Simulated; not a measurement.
# LaSi2Co2, a composed functional: a self-consistent calculation at fixed positions

Program: an electronic-structure code (development build), plane waves with its own PAW datasets. The cell is strained, with displaced atoms. It was generated, and needn't be a real material.

## Input

Lengths are in Å, energies in eV and positions fractional. Keys for the starting density, mixing and convergence are left out.

```yaml
crystal:
  lattice:
    - [-0.051145, 4.145574, 0.063711]
    - [4.002898, -0.051145, 0.084126]
    - [1.870352, 1.967298, -5.040407]
  atoms:
    - { symbol: La, position: [0.981822, 0.010795, 0.995874] }
    - { symbol: Si, position: [0.414463, 0.359112, 0.25872] }
    - { symbol: Si, position: [0.688839, 0.608179, 0.731941] }
    - { symbol: Co, position: [0.71879, 0.198751, 0.538414] }
    - { symbol: Co, position: [0.210223, 0.754076, 0.501723] }
kpoints:
  mp_grid: { grid: [3, 3, 2], shift: [0, 0, 0] }
magnetization:
  spin_polarized: false
scf:
  occupations: { method: fermi_dirac, width: 0.1488 }
hamiltonian:
  pseudopotentials: { kind: paw }
  xc:
    exchange: hjs_pbesol
    correlation: pbesol
    exx: { coeff: 0.264, omega: 0.246 }
basis:
  ecutwfc: 420
```

## Result

The hybrid ran on the mesh above. Its free energy and density were then corrected to a 5×5×4 mesh, by adding the change that a PBEsol run showed between the two meshes.

- Free energy: -17647.4345 eV per cell, -3529.4869 eV per atom (its zero depends on the PAW datasets)
- Valence electrons: 53
- k-points at the start of the run: 10
- Spin: not polarised

Electrons near each atom are the smooth valence density's integral over a sphere (radii in Å: La 1.40, Si 1.40, Co 1.39). The spheres may overlap, only waves up to 11 Å⁻¹ are summed, and the values aren't ionic charges.

| Atom | Electrons |
|---|---|
| La 1 | 8.24 |
| Si 2 | 3.46 |
| Si 3 | 3.89 |
| Co 4 | 16.96 |
| Co 5 | 16.95 |

Long-wave Fourier components of the smooth valence density, as its integral over the cell times exp(-iG·r), in electrons:

| h k l | d, Å | Re | Im |
|---|---|---|---|
| 0 0 1 | 5.109 | -23.0 | 4.01 |
| 1 0 0 | 3.883 | 4.17 | 1.66 |
| 1 0 1 | 3.798 | -0.88 | 1.17 |
| 0 1 0 | 3.779 | 7.88 | 0.07 |
| 0 1 1 | 3.672 | 1.61 | -0.56 |
| 1 -1 0 | 2.916 | -19.0 | -2.06 |
| 1 1 1 | 2.841 | -18.6 | -6.13 |
| 1 0 -1 | 2.673 | 6.19 | 0.56 |
| 0 1 -1 | 2.649 | -2.32 | -2.04 |
| 1 0 2 | 2.591 | 9.75 | 0.02 |
| 0 0 2 | 2.554 | 23.2 | -5.53 |
| 1 -1 1 | 2.542 | 24.5 | -0.50 |
| 0 1 2 | 2.541 | 2.45 | 0.24 |
| 1 1 0 | 2.539 | 23.8 | 8.41 |

This state isn't known to be the ground state.
